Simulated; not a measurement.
# PbI2, PBE with spin-orbit coupling: a self-consistent calculation at fixed positions

Program: an electronic-structure code (development build), plane waves with its own PAW datasets. The cell matches entry 9009142 of the Crystallography Open Database, at 1.028 times its volume per atom.

## Input

Lengths are in Å, energies in eV and positions fractional. Keys for the starting density, mixing and convergence are left out.

```yaml
crystal:
  lattice:
    - [2.29971445, 1.32773814, 7.04397943]
    - [-2.29971445, 1.32773814, 7.04397943]
    - [0.0, -2.65548638, 7.04397943]
  atoms:
    - { symbol: Pb, position: [0.0, 0.0, 0.0] }
    - { symbol: I, position: [0.245, 0.245, 0.245] }
    - { symbol: I, position: [0.755, 0.755, 0.755] }
kpoints:
  mp_grid: { grid: [5, 5, 5], shift: [0.5, 0.5, 0.5] }
magnetization:
  noncollinear: true
  spin_orbit: true
scf:
  occupations: { method: gaussian, width: 0.0767 }
hamiltonian:
  pseudopotentials: { kind: paw_fr }
  xc: pbe
basis:
  ecutwfc: 420
```

## Result

- Free energy: -26978.7811 eV per cell, -8992.9270 eV per atom (its zero depends on the PAW datasets)
- Energy extrapolated to zero smearing: -26978.7811 eV per cell
- Valence electrons: 48
- k-points at the start of the run: 19
- Spin: spinor wavefunctions, with every site's spin moment under 0.01 μB

Electrons near each atom are the smooth valence density's integral over a sphere (radii in Å: Pb 1.40, I 1.40). The spheres may overlap, only waves up to 11 Å⁻¹ are summed, and the values aren't ionic charges.

| Atom | Electrons |
|---|---|
| Pb 1 | 11.86 |
| I 2 | 15.07 |
| I 3 | 15.07 |

Long-wave Fourier components of the smooth valence density, as its integral over the cell times exp(-iG·r), in electrons:

| h k l | d, Å | Re | Im |
|---|---|---|---|
| 1 1 1 | 7.044 | 9.22 | 0.00 |
| 0 0 1 | 3.914 | 10.0 | 0.00 |
| 0 1 0 | 3.914 | 10.0 | 0.00 |
| 1 0 0 | 3.914 | 10.0 | 0.00 |
| 0 1 1 | 3.727 | -14.8 | 0.00 |
| 1 0 1 | 3.727 | -14.8 | 0.00 |
| 1 1 0 | 3.727 | -14.8 | 0.00 |
| 2 2 2 | 3.522 | -13.9 | 0.00 |
| 1 2 1 | 3.180 | 29.0 | 0.00 |
| 2 1 1 | 3.180 | 29.0 | 0.00 |
| 1 1 2 | 3.180 | 29.0 | 0.00 |
| 2 2 1 | 2.899 | 10.2 | 0.00 |
| 1 2 2 | 2.899 | 10.2 | 0.00 |
| 2 1 2 | 2.899 | 10.2 | 0.00 |

This state isn't known to be the ground state.
